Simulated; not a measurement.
# ThPd2Ge2, r2SCANh: a self-consistent calculation at fixed positions

Program: an electronic-structure code (development build), plane waves with its own PAW datasets. The cell is strained, with displaced atoms. It was generated, and needn't be a real material.

## Input

Lengths are in Å, energies in eV and positions fractional. Keys for the starting density, mixing and convergence are left out.

```yaml
crystal:
  lattice:
    - [-0.009298, 4.399812, -0.001895]
    - [4.407506, -0.009298, -0.001003]
    - [2.200284, 2.197486, -5.181277]
  atoms:
    - { symbol: Th, position: [0.014466, 0.01808, 0.98546], spin: 0.0 }
    - { symbol: Pd, position: [0.77165, 0.321048, 0.477852], spin: 1.0 }
    - { symbol: Pd, position: [0.233143, 0.746224, 0.512102], spin: 1.0 }
    - { symbol: Ge, position: [0.406763, 0.334552, 0.201054], spin: 0.0 }
    - { symbol: Ge, position: [0.617939, 0.596942, 0.776992], spin: 0.0 }
kpoints:
  mp_grid: { grid: [3, 3, 2], shift: [0, 0, 0] }
magnetization:
  spin_polarized: true
scf:
  occupations: { method: cold, width: 0.2949 }
hamiltonian:
  pseudopotentials: { kind: paw }
  xc: r2scanh
basis:
  ecutwfc: 500
```

## Result

The hybrid ran on the mesh above. Its free energy and density were then corrected to a 5×5×4 mesh, by adding the change that an r2SCAN run showed between the two meshes.

- Free energy: -35822.1700 eV per cell, -7164.4340 eV per atom (its zero depends on the PAW datasets)
- Valence electrons: 76
- k-points at the start of the run: 10
- Spin: collinear, with every site's spin moment under 0.01 μB

Electrons near each atom are the smooth valence density's integral over a sphere (radii in Å: Th 1.40, Pd 1.40, Ge 1.40). The spheres may overlap, only waves up to 11 Å⁻¹ are summed, and the values aren't ionic charges.

| Atom | Electrons |
|---|---|
| Th 1 | 8.38 |
| Pd 2 | 17.37 |
| Pd 3 | 17.39 |
| Ge 4 | 13.28 |
| Ge 5 | 13.35 |

Long-wave Fourier components of the smooth valence density, as its integral over the cell times exp(-iG·r), in electrons:

| h k l | d, Å | Re | Im |
|---|---|---|---|
| 0 0 1 | 5.180 | -17.2 | 0.14 |
| 0 1 1 | 4.056 | -9.21 | -6.30 |
| 0 1 0 | 4.055 | -15.3 | -2.59 |
| 1 0 1 | 4.051 | -11.9 | 0.15 |
| 1 0 0 | 4.048 | -8.17 | 0.76 |
| 1 -1 0 | 3.120 | -0.81 | -10.3 |
| 1 1 1 | 3.107 | 0.15 | 8.10 |
| 0 1 2 | 2.719 | 7.04 | 1.88 |
| 0 1 -1 | 2.718 | 19.8 | -0.91 |
| 1 0 2 | 2.718 | 8.45 | 0.63 |
| 1 0 -1 | 2.715 | 5.41 | -1.40 |
| 1 -1 1 | 2.673 | 24.3 | 4.68 |
| 1 -1 -1 | 2.672 | 30.3 | 0.81 |
| 1 1 2 | 2.666 | 30.1 | -1.60 |

This state isn't known to be the ground state.
